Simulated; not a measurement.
# P8V2, PBE: a self-consistent calculation at fixed positions

Program: an electronic-structure code (development build), plane waves with its own PAW datasets. The cell matches entry 1536132 of the Crystallography Open Database, at 0.995 times its volume per atom.

## Input

Lengths are in Å, energies in eV and positions fractional. Keys for the starting density, mixing and convergence are left out.

```yaml
crystal:
  lattice:
    - [5.250134, 0.0, 0.0]
    - [2.625067, -5.48923, 0.0]
    - [2.090859, 0.0, -5.484029]
  atoms:
    - { symbol: P, position: [0.49914, 0.55312, 0.8114] }
    - { symbol: P, position: [0.94774, 0.55312, 0.6886] }
    - { symbol: P, position: [0.50086, 0.44688, 0.1886] }
    - { symbol: P, position: [0.05226, 0.44688, 0.3114] }
    - { symbol: V, position: [0.06271, 0.87458, 0.75] }
    - { symbol: V, position: [0.93729, 0.12542, 0.25] }
    - { symbol: P, position: [0.36728, 0.81884, 0.322] }
    - { symbol: P, position: [0.81388, 0.81884, 0.178] }
    - { symbol: P, position: [0.63272, 0.18116, 0.678] }
    - { symbol: P, position: [0.18612, 0.18116, 0.822] }
kpoints:
  mp_grid: { grid: [4, 4, 4], shift: [0.0, 0.0, 0.5] }
magnetization:
  spin_polarized: false
scf:
  occupations: { method: fermi_dirac }
  lower_state_search: "off"
hamiltonian:
  pseudopotentials: { kind: paw }
  xc: pbe
basis:
  ecutwfc: 420
```

## Result

- Free energy: -11874.0468 eV per cell, -1187.4047 eV per atom (its zero depends on the PAW datasets)
- Energy extrapolated to zero smearing: -11873.9667 eV per cell
- Valence electrons: 66
- k-points at the start of the run: 20
- Spin: not polarised

Electrons near each atom are the smooth valence density's integral over a sphere (radii in Å: P 1.39, V 1.40). The spheres may overlap, only waves up to 11 Å⁻¹ are summed, and the values aren't ionic charges.

| Atom | Electrons |
|---|---|
| P 1 | 4.96 |
| P 2 | 4.96 |
| P 3 | 4.96 |
| P 4 | 4.96 |
| V 5 | 12.60 |
| V 6 | 12.60 |
| P 7 | 4.87 |
| P 8 | 4.87 |
| P 9 | 4.87 |
| P 10 | 4.87 |

Long-wave Fourier components of the smooth valence density, as its integral over the cell times exp(-iG·r), in electrons:

| h k l | d, Å | Re | Im |
|---|---|---|---|
| 0 1 0 | 5.489 | 8.29 | 0.00 |
| 1 0 0 | 4.479 | 17.2 | 0.00 |
| 1 1 0 | 4.479 | 17.2 | 0.00 |
| 1 0 1 | 4.203 | 5.53 | 0.00 |
| 1 1 1 | 4.203 | -5.53 | 0.00 |
| 0 1 1 | 3.880 | -8.43 | 0.00 |
| 0 1 -1 | 3.880 | 8.43 | 0.00 |
| 1 0 -1 | 3.021 | -6.92 | 0.00 |
| 1 1 -1 | 3.021 | 6.92 | 0.00 |
| 1 2 0 | 2.933 | 6.74 | 0.00 |
| 1 -1 0 | 2.933 | 6.74 | 0.00 |
| 1 2 1 | 2.851 | -21.3 | 0.00 |
| 1 -1 1 | 2.851 | 21.3 | 0.00 |
| 1 0 2 | 2.775 | -9.64 | 0.00 |

This state isn't known to be the ground state.
